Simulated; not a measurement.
# Au, LDA: a self-consistent calculation at fixed positions

Program: an electronic-structure code (development build), plane waves with its own PAW datasets. The cell is a known structure type with other elements put in, then strained and with its atoms displaced. It was generated, and needn't be a real material.

## Input

Lengths are in Å, energies in eV and positions fractional. Keys for the starting density, mixing and convergence are left out.

```yaml
crystal:
  lattice:
    - [-0.00846, 1.965966, 1.956141]
    - [1.978966, -0.015736, 1.963417]
    - [1.977304, 1.971581, -0.014075]
  atoms:
    - { symbol: Au, position: [0.036074, 0.039849, 0.973672] }
kpoints:
  mp_grid: { grid: [8, 8, 8], shift: [0.5, 0.5, 0.5] }
magnetization:
  spin_polarized: false
scf:
  occupations: { method: fermi_dirac }
  lower_state_search: "off"
hamiltonian:
  pseudopotentials: { kind: paw }
  xc: lda
basis:
  ecutwfc: 420
```

## Result

- Free energy: -12864.9026 eV per cell, -12864.9026 eV per atom (its zero depends on the PAW datasets)
- Energy extrapolated to zero smearing: -12864.8986 eV per cell
- Valence electrons: 19
- k-points at the start of the run: 256
- Spin: not polarised

Electrons near each atom are the smooth valence density's integral over a sphere (radii in Å: Au 1.40). The spheres may overlap, only waves up to 11 Å⁻¹ are summed, and the values aren't ionic charges.

| Atom | Electrons |
|---|---|
| Au 1 | 18.07 |

Long-wave Fourier components of the smooth valence density, as its integral over the cell times exp(-iG·r), in electrons:

| h k l | d, Å | Re | Im |
|---|---|---|---|
| 0 1 0 | 2.290 | 8.39 | -2.15 |
| 0 0 1 | 2.288 | 8.53 | 1.42 |
| 1 0 0 | 2.279 | 8.38 | -1.93 |
| 1 1 1 | 2.266 | 8.12 | -2.62 |
| 0 1 1 | 1.982 | 6.92 | -0.59 |
| 1 0 1 | 1.976 | 6.90 | -0.42 |
| 1 1 0 | 1.967 | 6.08 | -3.15 |
| 1 -1 0 | 1.403 | 3.10 | 0.07 |
| 0 1 -1 | 1.402 | 2.83 | -1.25 |
| 1 0 -1 | 1.399 | 2.83 | -1.17 |
| 1 1 2 | 1.396 | 3.02 | -0.44 |
| 1 2 1 | 1.394 | 2.57 | -1.62 |
| 2 1 1 | 1.387 | 2.56 | -1.53 |
| 1 -1 1 | 1.196 | 1.66 | 0.32 |

This state isn't known to be the ground state.
